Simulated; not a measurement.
# Se2Pt4, BLYP: a self-consistent calculation at fixed positions

Program: an electronic-structure code (development build), plane waves with its own PAW datasets. The cell is a known structure type with other elements put in, then strained and with its atoms displaced. It was generated, and needn't be a real material.

## Input

Lengths are in Å, energies in eV and positions fractional. Keys for the starting density, mixing and convergence are left out.

```yaml
crystal:
  lattice:
    - [5.044102, -0.083338, -0.036012]
    - [-0.083338, 5.022981, -0.077247]
    - [-0.036012, -0.077247, 4.879325]
  atoms:
    - { symbol: Se, position: [0.010595, 0.058882, 0.992701] }
    - { symbol: Se, position: [0.452151, 0.501416, 0.532184] }
    - { symbol: Pt, position: [0.253628, 0.268967, 0.249763] }
    - { symbol: Pt, position: [0.261269, 0.818629, 0.753095] }
    - { symbol: Pt, position: [0.690892, 0.736685, 0.226716] }
    - { symbol: Pt, position: [0.761112, 0.259881, 0.704331] }
kpoints:
  mp_grid: { grid: [4, 4, 4], shift: [0.5, 0.0, 0.5] }
magnetization:
  spin_polarized: false
scf:
  occupations: { method: fermi_dirac }
  lower_state_search: "off"
hamiltonian:
  pseudopotentials: { kind: paw }
  xc: blyp
basis:
  ecutwfc: 420
```

## Result

- Free energy: -61148.4838 eV per cell, -10191.4140 eV per atom (its zero depends on the PAW datasets)
- Energy extrapolated to zero smearing: -61148.3908 eV per cell
- Valence electrons: 104
- k-points at the start of the run: 32
- Spin: not polarised

Electrons near each atom are the smooth valence density's integral over a sphere (radii in Å: Se 1.40, Pt 1.40). The spheres may overlap, only waves up to 11 Å⁻¹ are summed, and the values aren't ionic charges.

| Atom | Electrons |
|---|---|
| Se 1 | 16.82 |
| Se 2 | 16.85 |
| Pt 3 | 17.86 |
| Pt 4 | 17.38 |
| Pt 5 | 16.90 |
| Pt 6 | 17.27 |

Long-wave Fourier components of the smooth valence density, as its integral over the cell times exp(-iG·r), in electrons:

| h k l | d, Å | Re | Im |
|---|---|---|---|
| 1 0 0 | 5.042 | -5.15 | -5.95 |
| 0 1 0 | 5.019 | 1.35 | -6.06 |
| 0 0 1 | 4.877 | -1.42 | 2.86 |
| 1 -1 0 | 3.618 | 23.0 | 7.69 |
| 0 1 -1 | 3.554 | 22.2 | -3.97 |
| 1 0 -1 | 3.533 | 21.7 | -2.36 |
| 1 1 0 | 3.499 | 21.7 | -12.8 |
| 1 0 1 | 3.479 | 22.0 | 3.47 |
| 0 1 1 | 3.444 | 23.1 | 5.99 |
| 1 -1 1 | 2.922 | 11.4 | -37.9 |
| 1 -1 -1 | 2.889 | -2.42 | 38.1 |
| 1 1 -1 | 2.888 | -7.24 | -49.2 |
| 1 1 1 | 2.800 | -1.54 | 32.5 |
| 2 0 0 | 2.521 | -16.1 | 0.91 |

This state isn't known to be the ground state.
